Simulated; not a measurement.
# Co3S2Sn2, PBE with spin-orbit coupling: a self-consistent calculation at fixed positions

Program: an electronic-structure code (development build), plane waves with its own PAW datasets. The cell matches entry 1528948 of the Crystallography Open Database, at 1.019 times its volume per atom.

## Input

Lengths are in Å, energies in eV and positions fractional. Keys for the starting density, mixing and convergence are left out.

```yaml
crystal:
  lattice:
    - [2.695893, 4.669419, 0.0]
    - [-2.695893, 4.669419, 0.0]
    - [0.0, -3.112943, 4.403886]
  atoms:
    - { symbol: Co, position: [0.0, 0.0, 0.5], spin: 3, spin_axis: [0.0, -0.57722, 0.81659] }
    - { symbol: Co, position: [0.5, 0.0, 0.5], spin: 3, spin_axis: [0.0, -0.57722, 0.81659] }
    - { symbol: Co, position: [0.0, 0.5, 0.5], spin: 3, spin_axis: [0.0, -0.57722, 0.81659] }
    - { symbol: S, position: [0.283, 0.283, 0.849] }
    - { symbol: S, position: [0.717, 0.717, 0.151] }
    - { symbol: Sn, position: [0.5, 0.5, 0.5] }
    - { symbol: Sn, position: [0.0, 0.0, 0.0] }
kpoints:
  mp_grid: { grid: [4, 4, 4], shift: [0.0, 0.0, 0.0] }
magnetization:
  noncollinear: true
  spin_orbit: true
scf:
  occupations: { method: cold, width: 0.0386 }
hamiltonian:
  pseudopotentials: { kind: paw_fr }
  xc: pbe
basis:
  ecutwfc: 420
```

## Result

- Free energy: -29238.4074 eV per cell, -4176.9153 eV per atom (its zero depends on the PAW datasets)
- Energy extrapolated to zero smearing: -29238.4077 eV per cell
- Valence electrons: 91
- k-points at the start of the run: 24
- Spin: spinor wavefunctions
- Total spin moment of the cell: about (0.0, -0.4, 0.9) μB

Electrons near each atom are the smooth valence density's integral over a sphere (radii in Å: Co 1.39, S 1.32, Sn 1.40). The spheres may overlap, only waves up to 11 Å⁻¹ are summed, and the values aren't ionic charges. The spin moments are the program's own, under a smooth weight round each atom that overlaps its neighbours', so an atom can show some of a neighbour's spin and they needn't add up to the total.

| Atom | Electrons | Spin moment (x, y, z), μB |
|---|---|---|
| Co 1 | 17.12 | 0.00, -0.12, 0.33 |
| Co 2 | 17.12 | -0.01, -0.14, 0.32 |
| Co 3 | 17.12 | 0.01, -0.14, 0.32 |
| S 4 | 5.57 | 0.00, -0.01, 0.02 |
| S 5 | 5.57 | 0.00, -0.01, 0.02 |
| Sn 6 | 12.32 | 0.00, 0.00, -0.01 |
| Sn 7 | 12.28 | 0.00, 0.01, -0.02 |

Long-wave Fourier components of the smooth valence density, as its integral over the cell times exp(-iG·r), in electrons:

| h k l | d, Å | Re | Im |
|---|---|---|---|
| 0 0 1 | 4.404 | -39.3 | 0.00 |
| 0 1 0 | 4.402 | 13.0 | 0.00 |
| 1 0 0 | 4.402 | 13.0 | 0.00 |
| 1 1 -1 | 4.402 | 13.0 | 0.00 |
| 0 1 -1 | 3.813 | -1.13 | 0.00 |
| 1 0 -1 | 3.813 | -1.13 | 0.00 |
| 1 1 0 | 3.813 | -1.13 | 0.00 |
| 0 1 1 | 2.696 | 5.65 | 0.00 |
| 1 0 1 | 2.696 | 5.65 | 0.00 |
| 1 1 -2 | 2.696 | 5.65 | 0.00 |
| 1 -1 0 | 2.696 | 6.96 | 0.00 |
| 1 2 -1 | 2.696 | 6.96 | 0.00 |
| 2 1 -1 | 2.696 | 6.96 | 0.00 |
| 1 1 1 | 2.300 | 8.10 | 0.00 |

This state isn't known to be the ground state.
